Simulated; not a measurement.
# Pu2Pd6, r2SCAN: a self-consistent calculation at fixed positions

Program: an electronic-structure code (development build), plane waves with its own PAW datasets. The cell matches entry 1523567 of the Crystallography Open Database, at 1.037 times its volume per atom.

## Input

Lengths are in Å, energies in eV and positions fractional. Keys for the starting density, mixing and convergence are left out.

```yaml
crystal:
  lattice:
    - [4.14475824, 4.14475824, 0.0]
    - [0.0, 4.14475824, 4.14475824]
    - [4.14475824, 0.0, 4.14475824]
  atoms:
    - { symbol: Pu, position: [0.0, 0.0, 0.0] }
    - { symbol: Pu, position: [0.5, 0.5, 0.5] }
    - { symbol: Pd, position: [0.0, 0.5, 0.0] }
    - { symbol: Pd, position: [0.5, 0.0, 0.5] }
    - { symbol: Pd, position: [0.0, 0.0, 0.5] }
    - { symbol: Pd, position: [0.5, 0.5, 0.0] }
    - { symbol: Pd, position: [0.0, 0.5, 0.5] }
    - { symbol: Pd, position: [0.5, 0.0, 0.0] }
kpoints:
  mp_grid: { grid: [4, 4, 4], shift: [0.0, 0.0, 0.0] }
magnetization:
  spin_polarized: true
scf:
  occupations: { method: gaussian, width: 0.0412 }
hamiltonian:
  pseudopotentials: { kind: paw }
  xc: r2scan
basis:
  ecutwfc: 500
```

## Result

- Free energy: -72077.4094 eV per cell, -9009.6762 eV per atom (its zero depends on the PAW datasets)
- Energy extrapolated to zero smearing: -72077.4059 eV per cell
- Valence electrons: 140
- k-points at the start of the run: 36 (the crystal's symmetry wasn't imposed)
- Spin: collinear
- Total spin moment of the cell: about 0.0 μB

Electrons near each atom are the smooth valence density's integral over a sphere (radii in Å: Pu 1.40, Pd 1.40). The spheres may overlap, only waves up to 11 Å⁻¹ are summed, and the values aren't ionic charges. The spin moments are the program's own, from other spheres that don't overlap.

| Atom | Electrons | Spin moment, μB |
|---|---|---|
| Pu 1 | 13.30 | -4.55 |
| Pu 2 | 13.30 | 4.55 |
| Pd 3 | 17.38 | 0.01 |
| Pd 4 | 17.38 | 0.00 |
| Pd 5 | 17.38 | -0.01 |
| Pd 6 | 17.38 | 0.00 |
| Pd 7 | 17.37 | 0.00 |
| Pd 8 | 17.37 | 0.00 |

Long-wave Fourier components of the smooth valence density, as the integral over the cell of the density times exp(-iG·r), in electrons:

| h k l | d, Å | Re | Im |
|---|---|---|---|
| 0 1 1 | 4.145 | -7.83 | 0.00 |
| 1 0 1 | 4.145 | -7.86 | 0.00 |
| 1 1 0 | 4.145 | -7.86 | 0.00 |
| 0 1 -1 | 2.931 | -8.60 | 0.00 |
| 1 0 -1 | 2.931 | -8.56 | 0.00 |
| 1 1 2 | 2.931 | -8.56 | 0.00 |
| 1 2 1 | 2.931 | -8.55 | 0.00 |
| 1 -1 0 | 2.931 | -8.55 | 0.00 |
| 2 1 1 | 2.931 | -8.60 | 0.00 |
| 1 0 2 | 2.499 | -0.05 | 0.00 |
| 1 1 -1 | 2.499 | 0.05 | 0.00 |
| 1 2 0 | 2.499 | 0.05 | 0.00 |
| 1 -1 1 | 2.499 | -0.05 | 0.00 |
| 2 0 1 | 2.499 | -0.05 | 0.00 |

This state isn't known to be the ground state. An open f shell has many self-consistent states, and a run often ends in a higher one.
